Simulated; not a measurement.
# Y8Zn, PBE: a self-consistent calculation at fixed positions

Program: an electronic-structure code (development build), plane waves with its own PAW datasets. The system is an isolated atom, molecule or cluster in a periodic box.

## Input

Lengths are in Å, energies in eV and positions fractional. Keys for the starting density, mixing and convergence are left out.

```yaml
crystal:
  lattice:
    - [11.492746, 0.0, 0.0]
    - [0.0, 11.492746, 0.0]
    - [0.0, 0.0, 11.492746]
  atoms:
    - { symbol: "Y", position: [0.34478336, 0.34478336, 0.34478336] }
    - { symbol: Zn, position: [0.5, 0.5, 0.5] }
    - { symbol: "Y", position: [0.34478336, 0.34478336, 0.65521664] }
    - { symbol: "Y", position: [0.34478336, 0.65521664, 0.34478336] }
    - { symbol: "Y", position: [0.34478336, 0.65521664, 0.65521664] }
    - { symbol: "Y", position: [0.65521664, 0.34478336, 0.34478336] }
    - { symbol: "Y", position: [0.65521664, 0.34478336, 0.65521664] }
    - { symbol: "Y", position: [0.65521664, 0.65521664, 0.34478336] }
    - { symbol: "Y", position: [0.65521664, 0.65521664, 0.65521664] }
kpoints:
  mp_grid: { grid: [1, 1, 1], shift: [0.0, 0.0, 0.0] }
magnetization:
  spin_polarized: false
scf:
  occupations: { method: fermi_dirac }
  lower_state_search: "off"
hamiltonian:
  pseudopotentials: { kind: paw }
  xc: pbe
basis:
  ecutwfc: 420
```

## Result

- Free energy: -34091.7584 eV per cell, -3787.9732 eV per atom (its zero depends on the PAW datasets)
- Energy extrapolated to zero smearing: -34091.4376 eV per cell
- Valence electrons: 100
- k-points at the start of the run: 1
- Spin: not polarised

Electrons near each atom are the smooth valence density's integral over a sphere (radii in Å: Y 1.40, Zn 1.40). The spheres may overlap, only waves up to 11 Å⁻¹ are summed, and the values aren't ionic charges.

| Atom | Electrons |
|---|---|
| Y 1 | 8.74 |
| Zn 2 | 11.26 |
| Y 3 | 8.74 |
| Y 4 | 8.74 |
| Y 5 | 8.74 |
| Y 6 | 8.74 |
| Y 7 | 8.74 |
| Y 8 | 8.74 |
| Y 9 | 8.74 |

Long-wave Fourier components of the smooth valence density, as its integral over the cell times exp(-iG·r), in electrons:

| h k l | d, Å | Re | Im |
|---|---|---|---|
| 0 0 1 | 11.493 | -58.2 | 0.00 |
| 0 1 0 | 11.493 | -58.2 | 0.00 |
| 1 0 0 | 11.493 | -58.2 | 0.00 |
| 0 1 1 | 8.127 | 35.8 | 0.00 |
| 0 1 -1 | 8.127 | 35.8 | 0.00 |
| 1 0 1 | 8.127 | 35.8 | 0.00 |
| 1 0 -1 | 8.127 | 35.8 | 0.00 |
| 1 1 0 | 8.127 | 35.8 | 0.00 |
| 1 -1 0 | 8.127 | 35.8 | 0.00 |
| 1 1 1 | 6.635 | -24.0 | 0.00 |
| 1 1 -1 | 6.635 | -24.0 | 0.00 |
| 1 -1 1 | 6.635 | -24.0 | 0.00 |
| 1 -1 -1 | 6.635 | -24.0 | 0.00 |
| 0 0 2 | 5.746 | -13.1 | 0.00 |

This state isn't known to be the ground state.
